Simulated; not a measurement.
# ReF6CrTbRu2Ge2, r2SCAN: a self-consistent calculation at fixed positions

Program: an electronic-structure code (development build), plane waves with its own PAW datasets. The cell is a stack of two films. It was generated, and needn't be a real material.

## Input

Lengths are in Å, energies in eV and positions fractional. Keys for the starting density, mixing and convergence are left out.

```yaml
crystal:
  lattice:
    - [4.227159, 0.04804, -0.03284]
    - [-0.35942, -4.563086, -0.047604]
    - [-0.074848, 0.114632, 9.961385]
  atoms:
    - { symbol: Re, position: [0.861959, 0.232911, 0.308437] }
    - { symbol: F, position: [0.268674, 0.028616, 0.20177] }
    - { symbol: F, position: [0.715812, 0.102014, 0.04015] }
    - { symbol: F, position: [0.641227, 0.656243, 0.207649] }
    - { symbol: F, position: [0.425139, 0.424796, 0.410119] }
    - { symbol: F, position: [0.052805, 0.798129, 0.418265] }
    - { symbol: F, position: [0.157152, 0.529922, 0.139816] }
    - { symbol: Cr, position: [0.426986, 0.809375, 0.085392] }
    - { symbol: Tb, position: [0.277755, 0.17024, 0.906802] }
    - { symbol: Ru, position: [0.260769, 0.685816, 0.672387] }
    - { symbol: Ru, position: [0.780214, 0.200433, 0.666428] }
    - { symbol: Ge, position: [0.281086, 0.185719, 0.546277] }
    - { symbol: Ge, position: [0.769782, 0.690078, 0.782828] }
kpoints:
  mp_grid: { grid: [4, 4, 2], shift: [0.0, 0.0, 0.5] }
magnetization:
  spin_polarized: false
scf:
  occupations: { method: fermi_dirac, width: 0.0944 }
  lower_state_search: standard
hamiltonian:
  pseudopotentials: { kind: paw }
  xc: r2scan
basis:
  ecutwfc: 500
```

## Result

- Free energy: -49452.2774 eV per cell, -3804.0213 eV per atom (its zero depends on the PAW datasets)
- Energy extrapolated to zero smearing: -49452.0449 eV per cell
- Valence electrons: 150
- k-points at the start of the run: 16
- Spin: not polarised

Electrons near each atom are the smooth valence density's integral over a sphere (radii in Å: Re 1.40, F 0.96, Cr 1.40, Tb 1.40, Ru 1.40, Ge 1.40). The spheres may overlap, only waves up to 11 Å⁻¹ are summed, and the values aren't ionic charges.

| Atom | Electrons |
|---|---|
| Re 1 | 12.88 |
| F 2 | 6.81 |
| F 3 | 6.81 |
| F 4 | 6.80 |
| F 5 | 6.73 |
| F 6 | 6.63 |
| F 7 | 6.81 |
| Cr 8 | 15.79 |
| Tb 9 | 16.84 |
| Ru 10 | 15.17 |
| Ru 11 | 15.20 |
| Ge 12 | 13.46 |
| Ge 13 | 13.30 |

Long-wave Fourier components of the smooth valence density, as its integral over the cell times exp(-iG·r), in electrons:

| h k l | d, Å | Re | Im |
|---|---|---|---|
| 0 0 1 | 9.959 | -0.51 | 6.46 |
| 0 0 2 | 4.979 | -12.5 | -17.4 |
| 0 1 0 | 4.558 | 9.43 | -8.76 |
| 1 0 0 | 4.210 | -6.93 | -16.0 |
| 0 1 -1 | 4.181 | 8.41 | 10.4 |
| 0 1 1 | 4.109 | 9.28 | 10.1 |
| 1 0 -1 | 3.902 | -10.9 | -1.63 |
| 1 0 1 | 3.854 | -12.9 | 1.47 |
| 0 1 -2 | 3.401 | -0.48 | -13.6 |
| 0 1 2 | 3.325 | 26.0 | -16.4 |
| 0 0 3 | 3.320 | 4.88 | -5.95 |
| 1 0 -2 | 3.242 | -4.56 | -33.4 |
| 1 -1 0 | 3.241 | -1.82 | 1.51 |
| 1 0 2 | 3.188 | -15.1 | -13.8 |

This state isn't known to be the ground state.
